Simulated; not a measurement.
# Li4Ga4S8, r2SCAN: a self-consistent calculation at fixed positions

Program: an electronic-structure code (development build), plane waves with its own PAW datasets. The cell is a known structure type with other elements put in, at an estimated volume, with no exact symmetry. It was generated, and needn't be a real material.

## Input

Lengths are in Å, energies in eV and positions fractional. Keys for the starting density, mixing and convergence are left out.

```yaml
crystal:
  lattice:
    - [6.5688517, -0.03748334, 0.05688341]
    - [-0.0452638, 7.85783886, 0.04265346]
    - [0.05443185, 0.03379994, 6.26091325]
  atoms:
    - { symbol: Li, position: [0.419633, 0.129932, 0.112825] }
    - { symbol: Li, position: [0.594076, 0.858126, 0.62668] }
    - { symbol: Li, position: [0.0915, 0.63446, 0.625752] }
    - { symbol: Li, position: [0.908791, 0.352537, 0.126575] }
    - { symbol: Ga, position: [0.076812, 0.124472, 0.606156] }
    - { symbol: Ga, position: [0.92394, 0.876047, 0.133179] }
    - { symbol: Ga, position: [0.434151, 0.628973, 0.123079] }
    - { symbol: Ga, position: [0.579761, 0.363283, 0.626059] }
    - { symbol: S, position: [0.096008, 0.637966, 0.995359] }
    - { symbol: S, position: [0.911504, 0.353722, 0.515178] }
    - { symbol: S, position: [0.405114, 0.13009, 0.511758] }
    - { symbol: S, position: [0.589979, 0.865205, 0.004772] }
    - { symbol: S, position: [0.066605, 0.126301, 0.995945] }
    - { symbol: S, position: [0.939134, 0.884625, 0.498263] }
    - { symbol: S, position: [0.440242, 0.620042, 0.491616] }
    - { symbol: S, position: [0.575385, 0.38636, 0.004131] }
kpoints:
  mp_grid: { grid: [3, 3, 3], shift: [0.5, 0.0, 0.5] }
magnetization:
  spin_polarized: false
scf:
  occupations: { method: gaussian, width: 0.0422 }
  lower_state_search: "off"
hamiltonian:
  pseudopotentials: { kind: paw }
  xc: r2scan
basis:
  ecutwfc: 500
```

## Result

- Free energy: -23246.6701 eV per cell, -1452.9169 eV per atom (its zero depends on the PAW datasets)
- Energy extrapolated to zero smearing: -23246.6701 eV per cell
- Valence electrons: 112
- k-points at the start of the run: 14
- Spin: not polarised

Electrons near each atom are the smooth valence density's integral over a sphere (radii in Å: Li 1.40, Ga 1.40, S 1.32). The spheres may overlap, only waves up to 11 Å⁻¹ are summed, and the values aren't ionic charges.

| Atom | Electrons |
|---|---|
| Li 1 | 2.87 |
| Li 2 | 2.96 |
| Li 3 | 2.91 |
| Li 4 | 3.00 |
| Ga 5 | 12.42 |
| Ga 6 | 12.15 |
| Ga 7 | 12.28 |
| Ga 8 | 12.16 |
| S 9 | 5.37 |
| S 10 | 5.48 |
| S 11 | 5.44 |
| S 12 | 5.44 |
| S 13 | 5.42 |
| S 14 | 5.49 |
| S 15 | 5.41 |
| S 16 | 5.44 |

Long-wave Fourier components of the smooth valence density, as the integral over the cell of the density times exp(-iG·r), in electrons:

| h k l | d, Å | Re | Im |
|---|---|---|---|
| 0 1 0 | 7.857 | 1.38 | -0.60 |
| 1 0 0 | 6.568 | -0.14 | 0.97 |
| 0 0 1 | 6.260 | -0.92 | -0.61 |
| 1 -1 0 | 5.068 | 23.9 | 0.32 |
| 1 1 0 | 5.011 | 24.7 | -1.52 |
| 0 1 1 | 4.922 | 16.1 | 18.2 |
| 0 1 -1 | 4.870 | -19.2 | 19.7 |
| 1 0 1 | 4.571 | -1.38 | 0.29 |
| 1 0 -1 | 4.492 | -2.03 | 1.12 |
| 1 -1 1 | 3.951 | 7.36 | 5.64 |
| 1 1 1 | 3.951 | 5.60 | 6.76 |
| 0 2 0 | 3.929 | -4.41 | -0.37 |
| 1 -1 -1 | 3.927 | -8.85 | 10.6 |
| 1 1 -1 | 3.874 | -6.46 | 8.55 |

This state isn't known to be the ground state.
